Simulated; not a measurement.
# RbHgF3, r2SCAN: a self-consistent calculation at fixed positions

Program: an electronic-structure code (development build), plane waves with its own PAW datasets. The cell is strained, with displaced atoms. It was generated, and needn't be a real material.

## Input

Lengths are in Å, energies in eV and positions fractional. Keys for the starting density, mixing and convergence are left out.

```yaml
crystal:
  lattice:
    - [4.377213, 0.000876, 0.038213]
    - [0.000876, 4.408491, 0.067798]
    - [0.038213, 0.067798, 4.317853]
  atoms:
    - { symbol: Rb, position: [0.990579, 0.994218, 0.982306] }
    - { symbol: Hg, position: [0.482155, 0.483248, 0.505779] }
    - { symbol: F, position: [0.021508, 0.505513, 0.491671] }
    - { symbol: F, position: [0.471963, 0.985718, 0.468591] }
    - { symbol: F, position: [0.517203, 0.509376, 0.015614] }
kpoints:
  mp_grid: { grid: [4, 4, 4], shift: [0.5, 0.5, 0.0] }
magnetization:
  spin_polarized: false
scf:
  occupations: { method: fermi_dirac }
  lower_state_search: "off"
hamiltonian:
  pseudopotentials: { kind: paw }
  xc: r2scan
basis:
  ecutwfc: 500
```

## Result

- Free energy: -19536.6735 eV per cell, -3907.3347 eV per atom (its zero depends on the PAW datasets)
- Energy extrapolated to zero smearing: -19536.6735 eV per cell
- Valence electrons: 50
- k-points at the start of the run: 32
- Spin: not polarised

Electrons near each atom are the smooth valence density's integral over a sphere (radii in Å: Rb 1.40, Hg 1.40, F 0.96). The spheres may overlap, only waves up to 11 Å⁻¹ are summed, and the values aren't ionic charges.

| Atom | Electrons |
|---|---|
| Rb 1 | 7.45 |
| Hg 2 | 18.69 |
| F 3 | 6.76 |
| F 4 | 6.73 |
| F 5 | 6.74 |

Long-wave Fourier components of the smooth valence density, as the integral over the cell of the density times exp(-iG·r), in electrons:

| h k l | d, Å | Re | Im |
|---|---|---|---|
| 0 1 0 | 4.407 | -16.0 | -0.26 |
| 1 0 0 | 4.377 | -15.9 | -2.66 |
| 0 0 1 | 4.316 | -15.9 | -0.97 |
| 0 1 1 | 3.132 | 11.9 | 0.91 |
| 1 -1 0 | 3.105 | 11.6 | -0.04 |
| 1 1 0 | 3.105 | 11.4 | 1.70 |
| 1 0 1 | 3.100 | 11.2 | 5.36 |
| 1 0 -1 | 3.046 | 11.3 | 2.63 |
| 0 1 -1 | 3.037 | 11.2 | 1.39 |
| 1 1 1 | 2.563 | 6.83 | -0.92 |
| 1 -1 -1 | 2.532 | 7.29 | -1.80 |
| 1 -1 1 | 2.510 | 7.05 | 1.20 |
| 1 1 -1 | 2.481 | 7.46 | -3.77 |
| 0 2 0 | 2.203 | 24.4 | 2.07 |

This state isn't known to be the ground state.
